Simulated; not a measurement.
# Zr4As4, r2SCAN: a self-consistent calculation at fixed positions

Program: an electronic-structure code (development build), plane waves with its own PAW datasets. The cell is a known structure type with other elements put in, at an estimated volume, with no exact symmetry. It was generated, and needn't be a real material.

## Input

Lengths are in Å, energies in eV and positions fractional. Keys for the starting density, mixing and convergence are left out.

```yaml
crystal:
  lattice:
    - [1.90796267, 3.45908189, 0.01973659]
    - [-1.91231522, 3.46159468, -0.03045071]
    - [0.16975845, -0.02092145, 13.19924446]
  atoms:
    - { symbol: Zr, position: [0.33762, 0.335314, 0.116619] }
    - { symbol: Zr, position: [0.658265, 0.665252, 0.614932] }
    - { symbol: Zr, position: [0.350348, 0.309747, 0.386346] }
    - { symbol: Zr, position: [0.659018, 0.66456, 0.882482] }
    - { symbol: As, position: [0.992402, 0.006233, 0.999255] }
    - { symbol: As, position: [0.987447, 0.002909, 0.494977] }
    - { symbol: As, position: [0.667748, 0.672172, 0.247724] }
    - { symbol: As, position: [0.335784, 0.342718, 0.752514] }
kpoints:
  mp_grid: { grid: [5, 5, 2], shift: [0.0, 0.0, 0.0] }
magnetization:
  spin_polarized: false
scf:
  occupations: { method: fermi_dirac, width: 0.0883 }
  lower_state_search: "off"
hamiltonian:
  pseudopotentials: { kind: paw }
  xc: r2scan
basis:
  ecutwfc: 500
```

## Result

- Free energy: -36248.6593 eV per cell, -4531.0824 eV per atom (its zero depends on the PAW datasets)
- Energy extrapolated to zero smearing: -36248.6204 eV per cell
- Valence electrons: 108
- k-points at the start of the run: 26
- Spin: not polarised

Electrons near each atom are the smooth valence density's integral over a sphere (radii in Å: Zr 1.40, As 1.40). The spheres may overlap, only waves up to 11 Å⁻¹ are summed, and the values aren't ionic charges.

| Atom | Electrons |
|---|---|
| Zr 1 | 9.92 |
| Zr 2 | 9.88 |
| Zr 3 | 9.96 |
| Zr 4 | 9.92 |
| As 5 | 14.45 |
| As 6 | 14.49 |
| As 7 | 14.22 |
| As 8 | 14.23 |

Long-wave Fourier components of the smooth valence density, as its integral over the cell times exp(-iG·r), in electrons:

| h k l | d, Å | Re | Im |
|---|---|---|---|
| 0 0 1 | 13.196 | 0.18 | -0.28 |
| 0 0 2 | 6.598 | 4.63 | 1.02 |
| 0 0 3 | 4.399 | -1.78 | -1.19 |
| 1 1 0 | 3.460 | -1.51 | 0.98 |
| 1 1 -1 | 3.350 | 3.72 | -1.62 |
| 0 1 0 | 3.346 | -1.85 | -0.57 |
| 1 1 1 | 3.345 | -3.14 | 0.90 |
| 1 0 0 | 3.342 | -3.76 | 1.62 |
| 0 0 4 | 3.299 | 17.7 | 1.57 |
| 0 1 -1 | 3.262 | -4.14 | 1.92 |
| 1 0 1 | 3.256 | 4.48 | -0.94 |
| 0 1 1 | 3.224 | 2.59 | -1.65 |
| 1 0 -1 | 3.224 | -3.96 | -0.12 |
| 1 1 -2 | 3.068 | 29.4 | -0.10 |

This state isn't known to be the ground state.
